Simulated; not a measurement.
# Bi2Pd5I2F6Hg, PBE: a self-consistent calculation at fixed positions

Program: an electronic-structure code (development build), plane waves with its own PAW datasets. The cell is a stack of two films. It was generated, and needn't be a real material.

## Input

Lengths are in Å, energies in eV and positions fractional. Keys for the starting density, mixing and convergence are left out.

```yaml
crystal:
  lattice:
    - [5.340021, -0.118004, 0.009173]
    - [2.494221, -4.453532, -0.08248]
    - [0.02197, 0.249195, 13.135842]
  atoms:
    - { symbol: Bi, position: [0.399348, 0.603222, 0.254243] }
    - { symbol: Bi, position: [0.753099, 0.941058, 0.561885] }
    - { symbol: Pd, position: [0.420318, 0.629668, 0.04419] }
    - { symbol: Pd, position: [0.706557, 0.958558, 0.343214] }
    - { symbol: Pd, position: [0.026808, 0.33397, 0.191231] }
    - { symbol: Pd, position: [0.392731, 0.638207, 0.464932] }
    - { symbol: I, position: [0.680878, 0.963193, 0.11261] }
    - { symbol: I, position: [0.101977, 0.267426, 0.394556] }
    - { symbol: F, position: [0.093451, 0.88358, 0.836824] }
    - { symbol: F, position: [0.138872, 0.321061, 0.744752] }
    - { symbol: F, position: [0.291597, 0.769915, 0.622867] }
    - { symbol: F, position: [0.609831, 0.973974, 0.672756] }
    - { symbol: F, position: [0.549264, 0.512501, 0.770871] }
    - { symbol: F, position: [0.453461, 0.015868, 0.888407] }
    - { symbol: Hg, position: [0.735771, 0.20822, 0.926863] }
    - { symbol: Pd, position: [0.322119, 0.939932, 0.738375] }
kpoints:
  mp_grid: { grid: [4, 4, 2], shift: [0.5, 0.5, 0.5] }
magnetization:
  spin_polarized: false
scf:
  occupations: { method: fermi_dirac }
  lower_state_search: "off"
hamiltonian:
  pseudopotentials: { kind: paw }
  xc: pbe
basis:
  ecutwfc: 420
```

## Result

- Free energy: -93330.9463 eV per cell, -5833.1841 eV per atom (its zero depends on the PAW datasets)
- Energy extrapolated to zero smearing: -93330.8604 eV per cell
- Valence electrons: 216
- k-points at the start of the run: 16
- Spin: not polarised

Electrons near each atom are the smooth valence density's integral over a sphere (radii in Å: Bi 1.40, Pd 1.40, I 1.40, F 0.96, Hg 1.40). The spheres may overlap, only waves up to 11 Å⁻¹ are summed, and the values aren't ionic charges.

| Atom | Electrons |
|---|---|
| Bi 1 | 12.77 |
| Bi 2 | 13.92 |
| Pd 3 | 17.21 |
| Pd 4 | 17.12 |
| Pd 5 | 17.11 |
| Pd 6 | 17.17 |
| I 7 | 15.02 |
| I 8 | 15.04 |
| F 9 | 6.74 |
| F 10 | 6.86 |
| F 11 | 6.83 |
| F 12 | 7.21 |
| F 13 | 6.69 |
| F 14 | 6.65 |
| Hg 15 | 18.66 |
| Pd 16 | 19.10 |

Long-wave Fourier components of the smooth valence density, as its integral over the cell times exp(-iG·r), in electrons:

| h k l | d, Å | Re | Im |
|---|---|---|---|
| 0 0 1 | 13.128 | -0.16 | -8.19 |
| 0 0 2 | 6.564 | -11.3 | 7.69 |
| 1 0 0 | 4.601 | -34.6 | -3.38 |
| 1 1 0 | 4.528 | 15.7 | -7.70 |
| 0 1 0 | 4.395 | 25.7 | 8.81 |
| 0 0 3 | 4.376 | -0.23 | -19.2 |
| 1 0 1 | 4.372 | 5.23 | 1.81 |
| 1 0 -1 | 4.312 | -18.0 | 25.1 |
| 1 1 -1 | 4.305 | 5.40 | -13.3 |
| 1 1 1 | 4.257 | 24.4 | 10.9 |
| 0 1 -1 | 4.217 | 2.58 | -39.6 |
| 0 1 1 | 4.120 | -9.02 | 8.73 |
| 1 0 2 | 3.807 | -13.7 | 23.6 |
| 1 1 -2 | 3.759 | 25.6 | 9.25 |

This state isn't known to be the ground state.
